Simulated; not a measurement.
# O4Er4Se2, r2SCAN: a self-consistent calculation at fixed positions

Program: an electronic-structure code (development build), plane waves with its own PAW datasets. The cell is strained, with displaced atoms. It was generated, and needn't be a real material.

## Input

Lengths are in Å, energies in eV and positions fractional. Keys for the starting density, mixing and convergence are left out.

```yaml
crystal:
  lattice:
    - [5.742641, 3.224001, -0.093392]
    - [-1.998347, 3.369724, 0.023015]
    - [-0.103498, -0.012499, 6.864989]
  atoms:
    - { symbol: O, position: [0.164811, 0.492904, 0.6176] }
    - { symbol: O, position: [0.658617, 0.999855, 0.616206] }
    - { symbol: O, position: [0.331647, 0.999068, 0.376674] }
    - { symbol: O, position: [0.830603, 0.504803, 0.379511] }
    - { symbol: Er, position: [0.168928, 0.483221, 0.288322] }
    - { symbol: Er, position: [0.663505, 0.008267, 0.290287] }
    - { symbol: Er, position: [0.339981, 0.991828, 0.712506] }
    - { symbol: Er, position: [0.83243, 0.496833, 0.710207] }
    - { symbol: Se, position: [0.997353, 0.99632, 0.99916] }
    - { symbol: Se, position: [0.499724, 0.503518, 0.003575] }
kpoints:
  mp_grid: { grid: [3, 5, 3], shift: [0.5, 0.5, 0.5] }
magnetization:
  spin_polarized: false
scf:
  occupations: { method: fermi_dirac }
  lower_state_search: standard
hamiltonian:
  pseudopotentials: { kind: paw }
  xc: r2scan
basis:
  ecutwfc: 500
```

## Result

- Free energy: -61636.7035 eV per cell, -6163.6704 eV per atom (its zero depends on the PAW datasets)
- Energy extrapolated to zero smearing: -61635.9933 eV per cell
- Valence electrons: 144
- k-points at the start of the run: 23
- Spin: not polarised

Electrons near each atom are the smooth valence density's integral over a sphere (radii in Å: O 0.95, Er 1.40, Se 1.40). The spheres may overlap, only waves up to 11 Å⁻¹ are summed, and the values aren't ionic charges.

| Atom | Electrons |
|---|---|
| O 1 | 5.69 |
| O 2 | 5.72 |
| O 3 | 5.71 |
| O 4 | 5.70 |
| Er 5 | 19.95 |
| Er 6 | 19.97 |
| Er 7 | 19.95 |
| Er 8 | 19.93 |
| Se 9 | 15.15 |
| Se 10 | 15.16 |

Long-wave Fourier components of the smooth valence density, as its integral over the cell times exp(-iG·r), in electrons:

| h k l | d, Å | Re | Im |
|---|---|---|---|
| 0 0 1 | 6.863 | -6.50 | -0.49 |
| 1 0 0 | 6.582 | -1.59 | 0.26 |
| 1 0 -1 | 4.818 | 1.08 | -0.32 |
| 1 0 1 | 4.685 | -0.23 | -0.16 |
| 0 1 0 | 3.916 | 0.06 | -1.57 |
| 0 0 2 | 3.431 | -30.1 | -0.13 |
| 0 1 1 | 3.418 | -2.54 | 1.30 |
| 1 -1 0 | 3.401 | -18.0 | 1.16 |
| 0 1 -1 | 3.385 | 2.62 | 0.79 |
| 1 1 0 | 3.332 | -18.0 | -0.84 |
| 2 0 0 | 3.291 | -15.8 | 0.44 |
| 1 0 -2 | 3.078 | 0.74 | 0.13 |
| 1 -1 -1 | 3.077 | -1.44 | 2.05 |
| 1 -1 1 | 3.018 | 73.2 | -2.41 |

This state isn't known to be the ground state.
